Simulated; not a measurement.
# Ru4Ce4Nb4, r2SCAN: a self-consistent calculation at fixed positions

Program: an electronic-structure code (development build), plane waves with its own PAW datasets. The cell is a known structure type with other elements put in, at an estimated volume. It was generated, and needn't be a real material.

## Input

Lengths are in Å, energies in eV and positions fractional. Keys for the starting density, mixing and convergence are left out.

```yaml
crystal:
  lattice:
    - [7.06494629, 0.0, 0.0]
    - [0.0, 4.14744281, 0.0]
    - [0.0, 0.0, 8.06995027]
  atoms:
    - { symbol: Ru, position: [0.1456, 0.25, 0.5617] }
    - { symbol: Ru, position: [0.3544, 0.75, 0.0617] }
    - { symbol: Ru, position: [0.6456, 0.25, 0.9383] }
    - { symbol: Ru, position: [0.8544, 0.75, 0.4383] }
    - { symbol: Ce, position: [0.7693, 0.25, 0.6284] }
    - { symbol: Ce, position: [0.7307, 0.75, 0.1284] }
    - { symbol: Ce, position: [0.2693, 0.25, 0.8716] }
    - { symbol: Ce, position: [0.2307, 0.75, 0.3716] }
    - { symbol: Nb, position: [0.0257, 0.25, 0.1735] }
    - { symbol: Nb, position: [0.4743, 0.75, 0.6735] }
    - { symbol: Nb, position: [0.5257, 0.25, 0.3265] }
    - { symbol: Nb, position: [0.9743, 0.75, 0.8265] }
kpoints:
  mp_grid: { grid: [3, 4, 3], shift: [0.0, 0.0, 0.5] }
magnetization:
  spin_polarized: false
scf:
  occupations: { method: fermi_dirac }
  lower_state_search: standard
hamiltonian:
  pseudopotentials: { kind: paw }
  xc: r2scan
basis:
  ecutwfc: 500
```

## Result

- Free energy: -68170.5278 eV per cell, -5680.8773 eV per atom (its zero depends on the PAW datasets)
- Energy extrapolated to zero smearing: -68170.2479 eV per cell
- Valence electrons: 164
- k-points at the start of the run: 12
- Spin: not polarised

Electrons near each atom are the smooth valence density's integral over a sphere (radii in Å: Ru 1.40, Ce 1.40, Nb 1.40). The spheres may overlap, only waves up to 11 Å⁻¹ are summed, and the values aren't ionic charges.

| Atom | Electrons |
|---|---|
| Ru 1 | 15.34 |
| Ru 2 | 15.34 |
| Ru 3 | 15.34 |
| Ru 4 | 15.34 |
| Ce 5 | 9.89 |
| Ce 6 | 9.89 |
| Ce 7 | 9.89 |
| Ce 8 | 9.89 |
| Nb 9 | 11.24 |
| Nb 10 | 11.24 |
| Nb 11 | 11.24 |
| Nb 12 | 11.24 |

Long-wave Fourier components of the smooth valence density, as its integral over the cell times exp(-iG·r), in electrons:

| h k l | d, Å | Re | Im |
|---|---|---|---|
| 1 0 1 | 5.316 | -14.5 | 0.00 |
| 1 0 -1 | 5.316 | -14.5 | 0.00 |
| 0 0 2 | 4.035 | 13.0 | 0.00 |
| 0 1 1 | 3.689 | 5.94 | 0.00 |
| 0 1 -1 | 3.689 | -5.94 | 0.00 |
| 2 0 0 | 3.533 | -4.05 | 0.00 |
| 1 0 2 | 3.504 | -5.59 | 0.00 |
| 1 0 -2 | 3.504 | 5.59 | 0.00 |
| 1 1 1 | 3.270 | 14.0 | 0.00 |
| 1 1 -1 | 3.270 | 14.0 | 0.00 |
| 1 -1 1 | 3.270 | -14.0 | 0.00 |
| 1 -1 -1 | 3.270 | -14.0 | 0.00 |
| 2 0 1 | 3.236 | 3.29 | 0.00 |
| 2 0 -1 | 3.236 | -3.29 | 0.00 |

This state isn't known to be the ground state.
